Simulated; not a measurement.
# Pd9Yb3B3, r2SCAN: a self-consistent calculation at fixed positions

Program: an electronic-structure code (development build), plane waves with its own PAW datasets. The cell is a slab in vacuum. It was generated, and needn't be a real material.

## Input

Lengths are in Å, energies in eV and positions fractional. Keys for the starting density, mixing and convergence are left out.

```yaml
crystal:
  lattice:
    - [4.152243, 0.0, 0.0]
    - [-0.051252, -4.165352, 0.0]
    - [0.0, 0.0, 27.34560097]
  atoms:
    - { symbol: Pd, position: [0.550983, 0.016427, 0.39705946] }
    - { symbol: Pd, position: [0.555054, 0.037572, 0.53523959] }
    - { symbol: Pd, position: [0.502966, 0.010321, 0.68781216] }
    - { symbol: Pd, position: [0.983383, 0.530727, 0.3897411] }
    - { symbol: Pd, position: [0.074121, 0.447083, 0.53589586] }
    - { symbol: Pd, position: [0.068468, 0.555026, 0.6891639] }
    - { symbol: Pd, position: [0.528672, 0.52389, 0.3108361] }
    - { symbol: Pd, position: [0.52539, 0.509311, 0.46591345] }
    - { symbol: Pd, position: [0.492309, 0.547923, 0.61552367] }
    - { symbol: Yb, position: [0.967066, 0.968716, 0.31584019] }
    - { symbol: Yb, position: [0.976003, 0.002146, 0.46256828] }
    - { symbol: Yb, position: [0.99728, 0.986124, 0.61627565] }
    - { symbol: B, position: [0.52165, 0.493474, 0.38766108] }
    - { symbol: B, position: [0.570818, 0.475839, 0.53595329] }
    - { symbol: B, position: [0.49568, 0.512673, 0.6847377] }
kpoints:
  mp_grid: { grid: [4, 4, 1], shift: [0.0, 0.5, 0.0] }
magnetization:
  spin_polarized: false
scf:
  occupations: { method: fermi_dirac, width: 0.0424 }
  lower_state_search: standard
hamiltonian:
  pseudopotentials: { kind: paw }
  xc: r2scan
efield:
  axis: 3
  dipole_correction: true
basis:
  ecutwfc: 500
```

## Result

- Free energy: -104761.0603 eV per cell, -6984.0707 eV per atom (its zero depends on the PAW datasets)
- Energy extrapolated to zero smearing: -104761.0089 eV per cell
- Valence electrons: 243
- k-points at the start of the run: 8
- Spin: not polarised

Electrons near each atom are the smooth valence density's integral over a sphere (radii in Å: Pd 1.40, Yb 1.40, B 1.15). The spheres may overlap, only waves up to 11 Å⁻¹ are summed, and the values aren't ionic charges.

| Atom | Electrons |
|---|---|
| Pd 1 | 17.76 |
| Pd 2 | 17.83 |
| Pd 3 | 17.56 |
| Pd 4 | 17.76 |
| Pd 5 | 17.73 |
| Pd 6 | 17.68 |
| Pd 7 | 17.43 |
| Pd 8 | 17.84 |
| Pd 9 | 17.76 |
| Yb 10 | 22.14 |
| Yb 11 | 22.37 |
| Yb 12 | 22.22 |
| B 13 | 3.40 |
| B 14 | 3.72 |
| B 15 | 3.69 |

Long-wave Fourier components of the smooth valence density, as its integral over the cell times exp(-iG·r), in electrons:

| h k l | d, Å | Re | Im |
|---|---|---|---|
| 0 0 1 | 27.346 | -171 | 0.33 |
| 0 0 2 | 13.673 | 28.7 | 0.56 |
| 0 0 3 | 9.115 | 50.0 | -2.95 |
| 0 0 4 | 6.836 | -23.8 | 6.37 |
| 0 0 5 | 5.469 | -30.0 | -9.95 |
| 0 0 6 | 4.558 | 30.6 | 11.6 |
| 0 1 0 | 4.165 | 10.9 | 9.29 |
| 1 0 0 | 4.152 | 7.74 | 11.1 |
| 0 1 1 | 4.118 | -7.99 | -3.11 |
| 0 1 -1 | 4.118 | -9.02 | -0.01 |
| 1 0 1 | 4.105 | 10.9 | -14.6 |
| 1 0 -1 | 4.105 | -22.4 | -4.13 |
| 0 1 2 | 3.985 | 2.16 | -12.2 |
| 0 1 -2 | 3.985 | 3.33 | -13.7 |

This state isn't known to be the ground state.
